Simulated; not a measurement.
# Zn4Se4, r2SCAN with spin-orbit coupling: a self-consistent calculation at fixed positions

Program: an electronic-structure code (development build), plane waves with its own PAW datasets. The cell is a known structure type with other elements put in, then strained and with its atoms displaced. It was generated, and needn't be a real material.

## Input

Lengths are in Å, energies in eV and positions fractional. Keys for the starting density, mixing and convergence are left out.

```yaml
crystal:
  lattice:
    - [-3.242119, 3.479993, 2.998552]
    - [3.46386, -3.460889, 3.231683]
    - [3.271492, 3.490262, -2.976574]
  atoms:
    - { symbol: Zn, position: [0.243122, 0.23733, 0.06603] }
    - { symbol: Zn, position: [0.783024, 0.804091, 0.998604] }
    - { symbol: Zn, position: [0.794269, 0.238637, 0.5093] }
    - { symbol: Zn, position: [0.21249, 0.742513, 0.498458] }
    - { symbol: Se, position: [0.728882, 0.19651, 0.836522] }
    - { symbol: Se, position: [0.126493, 0.261281, 0.469583] }
    - { symbol: Se, position: [0.355539, 0.8322, 0.131776] }
    - { symbol: Se, position: [0.77673, 0.678376, 0.454019] }
kpoints:
  mp_grid: { grid: [4, 4, 4], shift: [0.0, 0.5, 0.5] }
magnetization:
  noncollinear: true
  spin_orbit: true
scf:
  occupations: { method: gaussian, width: 0.0425 }
hamiltonian:
  pseudopotentials: { kind: paw_fr }
  xc: r2scan
basis:
  ecutwfc: 500
```

## Result

- Free energy: -35191.6942 eV per cell, -4398.9618 eV per atom (its zero depends on the PAW datasets)
- Energy extrapolated to zero smearing: -35191.6942 eV per cell
- Valence electrons: 112
- k-points at the start of the run: 32
- Spin: spinor wavefunctions, with every site's spin moment under 0.01 μB

Electrons near each atom are the smooth valence density's integral over a sphere (radii in Å: Zn 1.40, Se 1.40). The spheres may overlap, only waves up to 11 Å⁻¹ are summed, and the values aren't ionic charges.

| Atom | Electrons |
|---|---|
| Zn 1 | 10.99 |
| Zn 2 | 10.92 |
| Zn 3 | 12.67 |
| Zn 4 | 11.32 |
| Se 5 | 15.35 |
| Se 6 | 15.71 |
| Se 7 | 15.12 |
| Se 8 | 15.15 |

Long-wave Fourier components of the smooth valence density, as its integral over the cell times exp(-iG·r), in electrons:

| h k l | d, Å | Re | Im |
|---|---|---|---|
| 0 0 1 | 4.859 | -11.1 | -8.39 |
| 1 -1 0 | 4.819 | -6.13 | 9.59 |
| 0 1 0 | 4.741 | 8.72 | -2.92 |
| 1 0 0 | 4.653 | 9.27 | 6.14 |
| 0 1 -1 | 4.627 | 0.25 | 2.68 |
| 1 0 -1 | 4.406 | 1.48 | -4.82 |
| 1 -1 1 | 3.485 | 2.02 | -9.81 |
| 1 -1 -1 | 3.361 | 4.83 | 9.14 |
| 1 1 -1 | 3.109 | 9.71 | -5.32 |
| 1 0 1 | 2.822 | -33.5 | -0.49 |
| 0 1 1 | 2.806 | 26.5 | 2.89 |
| 1 -2 1 | 2.794 | 39.0 | 1.84 |
| 1 -2 0 | 2.785 | -26.3 | 3.61 |
| 0 1 -2 | 2.735 | -12.2 | 9.52 |

This state isn't known to be the ground state.
